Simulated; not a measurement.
# Ag4MnIn, PBEsol with spin-orbit coupling: a self-consistent calculation at fixed positions

Program: an electronic-structure code (development build), plane waves with its own PAW datasets. The cell is a known structure type with other elements put in, then strained and with its atoms displaced. It was generated, and needn't be a real material.

## Input

Lengths are in Å, energies in eV and positions fractional. Keys for the starting density, mixing and convergence are left out.

```yaml
crystal:
  lattice:
    - [-0.010936, 3.792762, 3.808676]
    - [3.752266, 0.014069, 3.78367]
    - [3.767101, 3.782592, -0.000766]
  atoms:
    - { symbol: Ag, position: [0.609467, 0.601673, 0.638269] }
    - { symbol: Ag, position: [0.132312, 0.578471, 0.627264] }
    - { symbol: Ag, position: [0.690704, 0.558143, 0.113856] }
    - { symbol: Ag, position: [0.665715, 0.074275, 0.604071] }
    - { symbol: Mn, position: [0.013553, 0.000247, 0.025727], spin: 4.5, spin_axis: [0.70565, 0.70856, -0.00014] }
    - { symbol: In, position: [0.241617, 0.266753, 0.246921] }
kpoints:
  mp_grid: { grid: [4, 4, 4], shift: [0.0, 0.0, 0.5] }
magnetization:
  noncollinear: true
  spin_orbit: true
scf:
  occupations: { method: cold, width: 0.0117 }
hamiltonian:
  pseudopotentials: { kind: paw_fr }
  xc: pbesol
basis:
  ecutwfc: 420
```

## Result

- Free energy: -39492.5875 eV per cell, -6582.0979 eV per atom (its zero depends on the PAW datasets)
- Energy extrapolated to zero smearing: -39492.5875 eV per cell
- Valence electrons: 104
- k-points at the start of the run: 64
- Spin: spinor wavefunctions
- Total spin moment of the cell: about (2.2, 3.2, 1.9) μB

Electrons near each atom are the smooth valence density's integral over a sphere (radii in Å: Ag 1.40, Mn 1.40, In 1.40). The spheres may overlap, only waves up to 11 Å⁻¹ are summed, and the values aren't ionic charges. The spin moments are the program's own, under a smooth weight round each atom that overlaps its neighbours', so an atom can show some of a neighbour's spin and they needn't add up to the total.

| Atom | Electrons | Spin moment (x, y, z), μB |
|---|---|---|
| Ag 1 | 18.26 | 0.01, 0.01, 0.01 |
| Ag 2 | 18.33 | 0.01, 0.01, 0.01 |
| Ag 3 | 18.34 | 0.01, 0.02, 0.01 |
| Ag 4 | 18.30 | 0.01, 0.02, 0.01 |
| Mn 5 | 13.84 | 1.99, 2.83, 1.66 |
| In 6 | 11.41 | -0.01, -0.01, -0.01 |

Long-wave Fourier components of the smooth valence density, as its integral over the cell times exp(-iG·r), in electrons:

| h k l | d, Å | Re | Im |
|---|---|---|---|
| 1 0 0 | 4.383 | -2.22 | 15.4 |
| 0 0 1 | 4.368 | -9.06 | 10.4 |
| 1 1 1 | 4.366 | -5.53 | -18.5 |
| 0 1 0 | 4.345 | -15.4 | 5.39 |
| 1 1 0 | 3.796 | 1.75 | -0.58 |
| 1 0 1 | 3.781 | 6.46 | -4.26 |
| 0 1 1 | 3.765 | -5.76 | -3.72 |
| 2 1 1 | 2.688 | 15.8 | -12.6 |
| 1 0 -1 | 2.683 | 16.6 | 4.40 |
| 0 1 -1 | 2.670 | 16.2 | 0.70 |
| 1 1 2 | 2.669 | 14.8 | -0.33 |
| 1 -1 0 | 2.666 | 14.8 | 1.26 |
| 1 2 1 | 2.664 | 14.9 | -1.19 |
| 2 1 0 | 2.295 | 19.0 | 19.5 |

This state isn't known to be the ground state.
